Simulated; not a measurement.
# GeI4, PBEsol: a self-consistent calculation at fixed positions

Program: an electronic-structure code (development build), plane waves with its own PAW datasets. The cell is a known structure type with other elements put in, at an estimated volume. It was generated, and needn't be a real material.

## Input

Lengths are in Å, energies in eV and positions fractional. Keys for the starting density, mixing and convergence are left out.

```yaml
crystal:
  lattice:
    - [6.026023, 0.0, 0.0]
    - [0.0, 6.026023, 0.0]
    - [0.0, 0.0, 6.026023]
  atoms:
    - { symbol: Ge, position: [0.0, 0.0, 0.0] }
    - { symbol: I, position: [0.25, 0.25, 0.25] }
    - { symbol: I, position: [0.75, 0.75, 0.25] }
    - { symbol: I, position: [0.25, 0.75, 0.75] }
    - { symbol: I, position: [0.75, 0.25, 0.75] }
kpoints:
  mp_grid: { grid: [3, 3, 3], shift: [0.5, 0.5, 0.5] }
magnetization:
  spin_polarized: false
scf:
  occupations: { method: gaussian, width: 0.2471 }
  lower_state_search: "off"
hamiltonian:
  pseudopotentials: { kind: paw }
  xc: pbesol
basis:
  ecutwfc: 420
```

## Result

- Free energy: -33983.4181 eV per cell, -6796.6836 eV per atom (its zero depends on the PAW datasets)
- Energy extrapolated to zero smearing: -33983.4059 eV per cell
- Valence electrons: 82
- k-points at the start of the run: 4
- Spin: not polarised

Electrons near each atom are the smooth valence density's integral over a sphere (radii in Å: Ge 1.40, I 1.40). The spheres may overlap, only waves up to 11 Å⁻¹ are summed, and the values aren't ionic charges.

| Atom | Electrons |
|---|---|
| Ge 1 | 12.78 |
| I 2 | 15.04 |
| I 3 | 15.04 |
| I 4 | 15.04 |
| I 5 | 15.04 |

Long-wave Fourier components of the smooth valence density, as the integral over the cell of the density times exp(-iG·r), in electrons:

| h k l | d, Å | Re | Im |
|---|---|---|---|
| 0 0 1 | 6.026 | 12.4 | 0.00 |
| 0 1 0 | 6.026 | 12.4 | 0.00 |
| 1 0 0 | 6.026 | 12.4 | 0.00 |
| 0 1 1 | 4.261 | 10.9 | 0.00 |
| 0 1 -1 | 4.261 | 10.9 | 0.00 |
| 1 0 1 | 4.261 | 10.9 | 0.00 |
| 1 0 -1 | 4.261 | 10.9 | 0.00 |
| 1 1 0 | 4.261 | 10.9 | 0.00 |
| 1 -1 0 | 4.261 | 10.9 | 0.00 |
| 1 1 1 | 3.479 | 10.3 | 45.3 |
| 1 1 -1 | 3.479 | 10.3 | -45.3 |
| 1 -1 1 | 3.479 | 10.3 | -45.3 |
| 1 -1 -1 | 3.479 | 10.3 | 45.3 |
| 0 0 2 | 3.013 | -30.9 | 0.00 |

This state isn't known to be the ground state.
